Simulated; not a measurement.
# Se4Cr2K2, PBE: a self-consistent calculation at fixed positions

Program: an electronic-structure code (development build), plane waves with its own PAW datasets. The cell is strained, with displaced atoms. It was generated, and needn't be a real material.

## Input

Lengths are in Å, energies in eV and positions fractional. Keys for the starting density, mixing and convergence are left out.

```yaml
crystal:
  lattice:
    - [3.333408, 5.813401, 0.042955]
    - [3.368121, -1.957844, -0.047364]
    - [-1.071235, 1.859994, -7.376238]
  atoms:
    - { symbol: Se, position: [0.413474, 0.32226, 0.189189] }
    - { symbol: Se, position: [0.897684, 0.873078, 0.172527] }
    - { symbol: Se, position: [0.140085, 0.172196, 0.830089] }
    - { symbol: Se, position: [0.630631, 0.67648, 0.787319] }
    - { symbol: Cr, position: [0.258157, 0.746092, 0.994608] }
    - { symbol: Cr, position: [0.749098, 0.230307, 0.992238] }
    - { symbol: K, position: [0.979154, 0.559922, 0.484431] }
    - { symbol: K, position: [0.489093, 0.989482, 0.48453] }
kpoints:
  mp_grid: { grid: [3, 5, 3], shift: [0.0, 0.0, 0.5] }
magnetization:
  spin_polarized: false
scf:
  occupations: { method: fermi_dirac }
  lower_state_search: "off"
hamiltonian:
  pseudopotentials: { kind: paw }
  xc: pbe
basis:
  ecutwfc: 420
```

## Result

- Free energy: -31710.5480 eV per cell, -3963.8185 eV per atom (its zero depends on the PAW datasets)
- Energy extrapolated to zero smearing: -31710.3046 eV per cell
- Valence electrons: 110
- k-points at the start of the run: 23
- Spin: not polarised

Electrons near each atom are the smooth valence density's integral over a sphere (radii in Å: Se 1.40, Cr 1.40, K 1.40). The spheres may overlap, only waves up to 11 Å⁻¹ are summed, and the values aren't ionic charges.

| Atom | Electrons |
|---|---|
| Se 1 | 15.06 |
| Se 2 | 15.06 |
| Se 3 | 15.06 |
| Se 4 | 15.02 |
| Cr 5 | 13.12 |
| Cr 6 | 13.09 |
| K 7 | 7.88 |
| K 8 | 7.91 |

Long-wave Fourier components of the smooth valence density, as its integral over the cell times exp(-iG·r), in electrons:

| h k l | d, Å | Re | Im |
|---|---|---|---|
| 0 0 1 | 7.405 | 33.4 | 0.08 |
| 1 0 0 | 6.638 | -2.28 | 1.14 |
| 1 0 1 | 5.318 | 2.29 | -2.33 |
| 1 0 -1 | 4.638 | 2.14 | -1.70 |
| 0 1 0 | 3.790 | 5.00 | 0.59 |
| 0 1 -1 | 3.744 | 7.50 | -2.33 |
| 0 0 2 | 3.703 | -1.03 | 1.28 |
| 1 0 2 | 3.440 | 9.60 | -0.21 |
| 1 1 0 | 3.329 | 0.96 | 3.13 |
| 1 -1 1 | 3.324 | -5.46 | 5.10 |
| 2 0 0 | 3.319 | -3.41 | 1.52 |
| 1 -1 0 | 3.255 | 13.5 | -3.17 |
| 1 1 -1 | 3.202 | -12.9 | 8.65 |
| 2 0 1 | 3.196 | 12.4 | -12.6 |

This state isn't known to be the ground state.
